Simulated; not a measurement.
# Li6Sb2, LDA: a self-consistent calculation at fixed positions

Program: an electronic-structure code (development build), plane waves with its own PAW datasets. The cell is a slab in vacuum. It was generated, and needn't be a real material.

## Input

Lengths are in Å, energies in eV and positions fractional. Keys for the starting density, mixing and convergence are left out.

```yaml
crystal:
  lattice:
    - [4.42873, 0.0, 0.0]
    - [0.181497, -6.344326, 0.0]
    - [0.0, 0.0, 15.308199]
  atoms:
    - { symbol: Li, position: [0.269838, 0.737127, 0.079482] }
    - { symbol: Li, position: [0.780916, 0.213488, 0.235909] }
    - { symbol: Li, position: [0.755783, 0.487711, 0.078539] }
    - { symbol: Li, position: [0.270657, 0.951692, 0.234626] }
    - { symbol: Li, position: [0.745895, 0.988269, 0.078369] }
    - { symbol: Li, position: [0.262056, 0.47391, 0.236911] }
    - { symbol: Sb, position: [0.253007, 0.239223, 0.0802] }
    - { symbol: Sb, position: [0.764154, 0.724722, 0.23325] }
kpoints:
  mp_grid: { grid: [4, 3, 1], shift: [0.0, 0.0, 0.0] }
magnetization:
  spin_polarized: false
scf:
  occupations: { method: fermi_dirac }
  lower_state_search: "off"
hamiltonian:
  pseudopotentials: { kind: paw }
  xc: lda
basis:
  ecutwfc: 420
```

## Result

- Free energy: -13884.2158 eV per cell, -1735.5270 eV per atom (its zero depends on the PAW datasets)
- Energy extrapolated to zero smearing: -13884.1998 eV per cell
- Valence electrons: 48
- k-points at the start of the run: 7
- Spin: not polarised

Electrons near each atom are the smooth valence density's integral over a sphere (radii in Å: Li 1.40, Sb 1.40). The spheres may overlap, only waves up to 11 Å⁻¹ are summed, and the values aren't ionic charges.

| Atom | Electrons |
|---|---|
| Li 1 | 2.51 |
| Li 2 | 2.49 |
| Li 3 | 2.73 |
| Li 4 | 2.77 |
| Li 5 | 2.71 |
| Li 6 | 2.71 |
| Sb 7 | 13.20 |
| Sb 8 | 13.23 |

Long-wave Fourier components of the smooth valence density, as its integral over the cell times exp(-iG·r), in electrons:

| h k l | d, Å | Re | Im |
|---|---|---|---|
| 0 0 1 | 15.308 | 22.9 | -34.5 |
| 0 0 2 | 7.654 | -9.65 | -22.7 |
| 0 1 0 | 6.344 | -0.90 | 0.26 |
| 0 1 1 | 5.861 | 6.21 | -6.96 |
| 0 1 -1 | 5.861 | -5.25 | -9.45 |
| 0 0 3 | 5.103 | -4.78 | -0.88 |
| 0 1 2 | 4.885 | -4.41 | -15.5 |
| 0 1 -2 | 4.885 | 8.02 | -15.0 |
| 1 0 0 | 4.427 | 0.52 | -0.04 |
| 1 0 1 | 4.253 | 4.33 | -7.81 |
| 1 0 -1 | 4.253 | -4.94 | -6.32 |
| 0 1 3 | 3.976 | -17.0 | -5.25 |
| 0 1 -3 | 3.976 | 17.8 | -1.57 |
| 1 0 2 | 3.832 | -6.59 | -12.7 |

This state isn't known to be the ground state.
